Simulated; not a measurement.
# O3Sr2Ru, a composed functional: a self-consistent calculation at fixed positions

Program: an electronic-structure code (development build), plane waves with its own PAW datasets. The cell is a known structure type with other elements put in, at an estimated volume. It was generated, and needn't be a real material.

## Input

Lengths are in Å, energies in eV and positions fractional. Keys for the starting density, mixing and convergence are left out.

```yaml
crystal:
  lattice:
    - [0.0, 0.0, 3.493163]
    - [0.0, -3.90468, 0.0]
    - [6.339933, 1.95234, -1.746581]
  atoms:
    - { symbol: O, position: [0.0, 0.0, 0.0] }
    - { symbol: Sr, position: [0.3521, 0.8521, 0.7042] }
    - { symbol: Sr, position: [0.6479, 0.1479, 0.2958] }
    - { symbol: Ru, position: [0.0, 0.5, 0.0] }
    - { symbol: O, position: [0.1547, 0.6547, 0.3094] }
    - { symbol: O, position: [0.8453, 0.3453, 0.6906] }
kpoints:
  mp_grid: { grid: [5, 5, 3], shift: [0.5, 0.0, 0.0] }
magnetization:
  spin_polarized: false
scf:
  occupations: { method: fermi_dirac, width: 0.021 }
  lower_state_search: "off"
hamiltonian:
  pseudopotentials: { kind: paw }
  xc:
    exchange: { pbe: { weight: 1.0, kappa: 0.482, mu: 0.1799 } }
    correlation: { pbe: { weight: 1.0, beta: 0.0831 } }
basis:
  ecutwfc: 420
```

## Result

- Free energy: -14550.1920 eV per cell, -2425.0320 eV per atom (its zero depends on the PAW datasets)
- Energy extrapolated to zero smearing: -14550.1887 eV per cell
- Valence electrons: 54
- k-points at the start of the run: 38
- Spin: not polarised

Electrons near each atom are the smooth valence density's integral over a sphere (radii in Å: O 0.95, Sr 1.40, Ru 1.40). The spheres may overlap, only waves up to 11 Å⁻¹ are summed, and the values aren't ionic charges.

| Atom | Electrons |
|---|---|
| O 1 | 5.75 |
| Sr 2 | 8.18 |
| Sr 3 | 8.18 |
| Ru 4 | 15.70 |
| O 5 | 5.68 |
| O 6 | 5.68 |

Long-wave Fourier components of the smooth valence density, as its integral over the cell times exp(-iG·r), in electrons:

| h k l | d, Å | Re | Im |
|---|---|---|---|
| 0 0 1 | 6.340 | 11.0 | 0.00 |
| 0 1 0 | 3.732 | -5.12 | 0.00 |
| 0 1 -1 | 3.732 | -5.12 | 0.00 |
| 1 0 -1 | 3.368 | 14.2 | 0.00 |
| 1 0 0 | 3.368 | 14.2 | 0.00 |
| 0 0 2 | 3.170 | -0.55 | 0.00 |
| 0 1 1 | 2.868 | -4.64 | 0.00 |
| 0 1 -2 | 2.868 | -4.64 | 0.00 |
| 1 0 1 | 2.693 | 12.1 | 0.00 |
| 1 0 -2 | 2.693 | 12.1 | 0.00 |
| 1 1 -1 | 2.603 | -20.1 | 0.00 |
| 1 -1 0 | 2.603 | -20.1 | 0.00 |
| 1 1 0 | 2.408 | 0.97 | 0.00 |
| 1 1 -2 | 2.408 | 0.97 | 0.00 |

This state isn't known to be the ground state.
